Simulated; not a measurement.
# Pb2Pd2O4, r2SCAN: a self-consistent calculation at fixed positions

Program: an electronic-structure code (development build), plane waves with its own PAW datasets. The cell is disordered. It was generated, and needn't be a real material.

## Input

Lengths are in Å, energies in eV and positions fractional. Keys for the starting density, mixing and convergence are left out.

```yaml
crystal:
  lattice:
    - [5.316526, -0.137839, 1.30857]
    - [1.02983, 5.246337, 0.406981]
    - [0.290892, -0.063507, 4.977459]
  atoms:
    - { symbol: Pb, position: [0.281722, 0.89096, 0.260305] }
    - { symbol: Pb, position: [0.913146, 0.141695, 0.875796] }
    - { symbol: Pd, position: [0.621183, 0.80744, 0.656635] }
    - { symbol: Pd, position: [0.529737, 0.339667, 0.431406] }
    - { symbol: O, position: [0.311157, 0.281454, 0.940022] }
    - { symbol: O, position: [0.781788, 0.593957, 0.046081] }
    - { symbol: O, position: [0.992948, 0.559742, 0.309842] }
    - { symbol: O, position: [0.063583, 0.684809, 0.723574] }
kpoints:
  mp_grid: { grid: [4, 4, 4], shift: [0.5, 0.5, 0.5] }
magnetization:
  spin_polarized: false
scf:
  occupations: { method: fermi_dirac }
  lower_state_search: "off"
hamiltonian:
  pseudopotentials: { kind: paw }
  xc: r2scan
basis:
  ecutwfc: 500
```

## Result

- Free energy: -40073.7763 eV per cell, -5009.2220 eV per atom (its zero depends on the PAW datasets)
- Energy extrapolated to zero smearing: -40073.6938 eV per cell
- Valence electrons: 88
- k-points at the start of the run: 32
- Spin: not polarised

Electrons near each atom are the smooth valence density's integral over a sphere (radii in Å: Pb 1.40, Pd 1.40, O 0.95). The spheres may overlap, only waves up to 11 Å⁻¹ are summed, and the values aren't ionic charges.

| Atom | Electrons |
|---|---|
| Pb 1 | 11.83 |
| Pb 2 | 11.80 |
| Pd 3 | 16.97 |
| Pd 4 | 16.92 |
| O 5 | 5.37 |
| O 6 | 5.33 |
| O 7 | 5.28 |
| O 8 | 5.36 |

Long-wave Fourier components of the smooth valence density, as the integral over the cell of the density times exp(-iG·r), in electrons:

| h k l | d, Å | Re | Im |
|---|---|---|---|
| 0 1 0 | 5.273 | -0.31 | 4.42 |
| 1 0 0 | 5.160 | -9.63 | 6.71 |
| 0 0 1 | 4.763 | -7.82 | 3.93 |
| 1 0 1 | 4.144 | 6.18 | 0.76 |
| 1 1 0 | 4.038 | -2.48 | -1.29 |
| 0 1 1 | 3.575 | -0.40 | 1.78 |
| 1 1 1 | 3.531 | -3.56 | -17.3 |
| 0 1 -1 | 3.495 | 9.23 | -12.0 |
| 1 -1 0 | 3.416 | 2.94 | -7.46 |
| 1 0 -1 | 3.085 | 28.5 | -5.74 |
| 1 -1 1 | 3.040 | -20.8 | 16.3 |
| 1 1 -1 | 2.767 | 0.15 | -0.99 |
| 0 2 0 | 2.636 | -14.4 | 8.73 |
| 2 0 1 | 2.604 | -6.54 | 20.7 |

This state isn't known to be the ground state.
